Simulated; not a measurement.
# Ge3Pd3Mn3, a composed functional: a self-consistent calculation at fixed positions

Program: an electronic-structure code (development build), plane waves with its own PAW datasets. The cell is strained, with displaced atoms. It was generated, and needn't be a real material.

## Input

Lengths are in Å, energies in eV and positions fractional. Keys for the starting density, mixing and convergence are left out.

```yaml
crystal:
  lattice:
    - [3.355401, 5.86459, 0.047485]
    - [-3.485292, 5.939582, 0.027344]
    - [0.010852, 0.023277, 3.670925]
  atoms:
    - { symbol: Ge, position: [0.330313, 0.320634, 0.007697] }
    - { symbol: Ge, position: [0.667287, 0.673005, 0.005894] }
    - { symbol: Ge, position: [0.98815, 0.006704, 0.497096] }
    - { symbol: Pd, position: [0.263975, 0.727317, 0.024555] }
    - { symbol: Pd, position: [0.735868, 0.004489, 0.007706] }
    - { symbol: Pd, position: [0.011342, 0.250421, 0.009365] }
    - { symbol: Mn, position: [0.582345, 0.409901, 0.506274] }
    - { symbol: Mn, position: [0.391811, 0.010562, 0.528869] }
    - { symbol: Mn, position: [0.993019, 0.59478, 0.501177] }
kpoints:
  mp_grid: { grid: [3, 3, 5], shift: [0.0, 0.0, 0.0] }
magnetization:
  spin_polarized: false
scf:
  occupations: { method: methfessel_paxton, width: 0.0146 }
  lower_state_search: "off"
hamiltonian:
  pseudopotentials: { kind: paw }
  xc:
    exchange: { pbe: { weight: 1.0, kappa: 0.669, mu: 0.1078 } }
    correlation: lyp
basis:
  ecutwfc: 420
```

## Result

- Free energy: -44933.0260 eV per cell, -4992.5584 eV per atom (its zero depends on the PAW datasets)
- Energy extrapolated to zero smearing: -44933.0261 eV per cell
- Valence electrons: 141
- k-points at the start of the run: 23
- Spin: not polarised

Electrons near each atom are the smooth valence density's integral over a sphere (radii in Å: Ge 1.40, Pd 1.40, Mn 1.40). The spheres may overlap, only waves up to 11 Å⁻¹ are summed, and the values aren't ionic charges.

| Atom | Electrons |
|---|---|
| Ge 1 | 13.14 |
| Ge 2 | 13.01 |
| Ge 3 | 13.20 |
| Pd 4 | 17.32 |
| Pd 5 | 17.42 |
| Pd 6 | 17.39 |
| Mn 7 | 14.05 |
| Mn 8 | 14.15 |
| Mn 9 | 14.08 |

Long-wave Fourier components of the smooth valence density, as its integral over the cell times exp(-iG·r), in electrons:

| h k l | d, Å | Re | Im |
|---|---|---|---|
| 0 1 0 | 5.975 | 5.87 | -1.93 |
| 1 1 0 | 5.901 | 3.24 | 0.86 |
| 1 0 0 | 5.862 | 4.57 | -1.53 |
| 0 0 1 | 3.671 | 15.9 | -1.96 |
| 1 2 0 | 3.443 | 1.04 | 4.75 |
| 1 -1 0 | 3.420 | 5.92 | 5.15 |
| 2 1 0 | 3.378 | -0.72 | -4.22 |
| 1 1 1 | 3.135 | -2.59 | -2.73 |
| 0 1 1 | 3.129 | 0.20 | 1.49 |
| 1 0 1 | 3.127 | -3.35 | -2.74 |
| 0 1 -1 | 3.126 | -2.41 | -1.30 |
| 1 1 -1 | 3.099 | -4.81 | 2.65 |
| 1 0 -1 | 3.095 | -2.55 | 1.36 |
| 0 2 0 | 2.987 | 5.35 | -6.80 |

This state isn't known to be the ground state.
